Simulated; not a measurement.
# OsZn4P3, r2SCAN: a self-consistent calculation at fixed positions

Program: an electronic-structure code (development build), plane waves with its own PAW datasets. The cell is a known structure type with other elements put in, then strained and with its atoms displaced. It was generated, and needn't be a real material.

## Input

Lengths are in Å, energies in eV and positions fractional. Keys for the starting density, mixing and convergence are left out.

```yaml
crystal:
  lattice:
    - [3.760299, -0.005921, 0.003902]
    - [-0.005921, 3.753205, 0.007492]
    - [0.009679, 0.018583, 9.35077]
  atoms:
    - { symbol: Os, position: [0.999774, 0.988783, 0.499691] }
    - { symbol: Zn, position: [0.998424, 0.521429, 0.160084] }
    - { symbol: Zn, position: [0.513492, 0.020365, 0.169593] }
    - { symbol: Zn, position: [0.9992, 0.522213, 0.864313] }
    - { symbol: Zn, position: [0.464312, 0.995699, 0.827959] }
    - { symbol: P, position: [0.472583, 0.505648, 0.27707] }
    - { symbol: P, position: [0.48809, 0.521212, 0.72229] }
    - { symbol: P, position: [0.963224, 0.988605, 0.990533] }
kpoints:
  mp_grid: { grid: [5, 5, 2], shift: [0.5, 0.5, 0.0] }
magnetization:
  spin_polarized: false
scf:
  occupations: { method: fermi_dirac }
  lower_state_search: "off"
hamiltonian:
  pseudopotentials: { kind: paw }
  xc: r2scan
basis:
  ecutwfc: 500
```

## Result

- Free energy: -26968.6450 eV per cell, -3371.0806 eV per atom (its zero depends on the PAW datasets)
- Energy extrapolated to zero smearing: -26968.5028 eV per cell
- Valence electrons: 79
- k-points at the start of the run: 26
- Spin: not polarised

Electrons near each atom are the smooth valence density's integral over a sphere (radii in Å: Os 1.40, Zn 1.40, P 1.39). The spheres may overlap, only waves up to 11 Å⁻¹ are summed, and the values aren't ionic charges.

| Atom | Electrons |
|---|---|
| Os 1 | 14.15 |
| Zn 2 | 11.99 |
| Zn 3 | 12.04 |
| Zn 4 | 12.10 |
| Zn 5 | 12.10 |
| P 6 | 5.15 |
| P 7 | 4.98 |
| P 8 | 5.16 |

Long-wave Fourier components of the smooth valence density, as its integral over the cell times exp(-iG·r), in electrons:

| h k l | d, Å | Re | Im |
|---|---|---|---|
| 0 0 1 | 9.351 | 12.5 | -0.72 |
| 0 0 2 | 4.675 | -7.22 | 1.12 |
| 1 0 0 | 3.760 | 8.53 | -1.20 |
| 0 1 0 | 3.753 | 8.38 | 3.06 |
| 1 0 1 | 3.491 | -2.73 | -0.48 |
| 0 1 1 | 3.488 | -10.7 | 1.54 |
| 1 0 -1 | 3.486 | -7.19 | 0.76 |
| 0 1 -1 | 3.478 | -7.85 | -0.68 |
| 0 0 3 | 3.117 | -38.5 | 3.61 |
| 1 0 2 | 2.933 | 20.2 | 2.72 |
| 0 1 2 | 2.933 | 8.18 | -0.25 |
| 1 0 -2 | 2.927 | 15.8 | 0.16 |
| 0 1 -2 | 2.921 | 10.6 | 0.82 |
| 1 -1 0 | 2.661 | -19.2 | -3.93 |

This state isn't known to be the ground state.
